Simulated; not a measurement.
# Se6B2Tl2, r2SCANh: a self-consistent calculation at fixed positions

Program: an electronic-structure code (development build), plane waves with its own PAW datasets. The cell is strained, with displaced atoms. It was generated, and needn't be a real material.

## Input

Lengths are in Å, energies in eV and positions fractional. Keys for the starting density, mixing and convergence are left out.

```yaml
crystal:
  lattice:
    - [-3.05808, -0.02276, 6.628823]
    - [6.322463, 0.067526, -0.133897]
    - [1.698495, 6.050533, 3.255383]
  atoms:
    - { symbol: Se, position: [0.084711, 0.10414, 0.862662] }
    - { symbol: Se, position: [0.94783, 0.462299, 0.131479] }
    - { symbol: B, position: [0.715719, 0.795253, 0.045878] }
    - { symbol: B, position: [0.769026, 0.349533, 0.958231] }
    - { symbol: Se, position: [0.512555, 0.953343, 0.10178] }
    - { symbol: Se, position: [0.618299, 0.565071, 0.89389] }
    - { symbol: Se, position: [0.695695, 0.581214, 0.336508] }
    - { symbol: Se, position: [0.026929, 0.417636, 0.656816] }
    - { symbol: Tl, position: [0.118539, 0.086063, 0.351259] }
    - { symbol: Tl, position: [0.470267, 0.935135, 0.65172] }
kpoints:
  mp_grid: { grid: [2, 2, 2], shift: [0, 0, 0] }
magnetization:
  spin_polarized: false
scf:
  occupations: { method: fermi_dirac }
hamiltonian:
  pseudopotentials: { kind: paw }
  xc: r2scanh
basis:
  ecutwfc: 500
```

## Result

The hybrid ran on the mesh above. Its free energy and density were then corrected to a 3×4×3 mesh, by adding the change that an r2SCAN run showed between the two meshes.

- Free energy: -56097.7828 eV per cell, -5609.7783 eV per atom (its zero depends on the PAW datasets)
- Valence electrons: 128
- k-points at the start of the run: 8
- Spin: not polarised

Electrons near each atom are the smooth valence density's integral over a sphere (radii in Å: Se 1.40, B 1.15, Tl 1.40). The spheres may overlap, only waves up to 11 Å⁻¹ are summed, and the values aren't ionic charges.

| Atom | Electrons |
|---|---|
| Se 1 | 14.99 |
| Se 2 | 15.02 |
| B 3 | 2.81 |
| B 4 | 2.79 |
| Se 5 | 15.17 |
| Se 6 | 15.19 |
| Se 7 | 15.02 |
| Se 8 | 15.02 |
| Tl 9 | 11.11 |
| Tl 10 | 11.12 |

Long-wave Fourier components of the smooth valence density, as its integral over the cell times exp(-iG·r), in electrons:

| h k l | d, Å | Re | Im |
|---|---|---|---|
| 0 0 1 | 6.027 | 18.5 | 0.42 |
| 1 0 1 | 5.772 | 6.20 | 13.7 |
| 1 0 0 | 5.756 | 7.38 | 14.5 |
| 1 -1 0 | 5.708 | -0.12 | 0.76 |
| 0 1 1 | 5.183 | 8.29 | 4.06 |
| 0 1 0 | 5.100 | -8.52 | -3.09 |
| 1 -1 -1 | 4.183 | 13.1 | -1.54 |
| 1 -1 1 | 4.108 | -13.2 | 2.53 |
| 1 1 1 | 3.588 | -0.10 | -0.91 |
| 2 -1 0 | 3.465 | 13.8 | 8.79 |
| 2 -1 1 | 3.446 | -13.5 | -9.92 |
| 1 0 2 | 3.432 | -15.0 | 3.56 |
| 1 0 -1 | 3.422 | -16.6 | 4.49 |
| 0 1 2 | 3.314 | 4.75 | 1.77 |

This state isn't known to be the ground state.
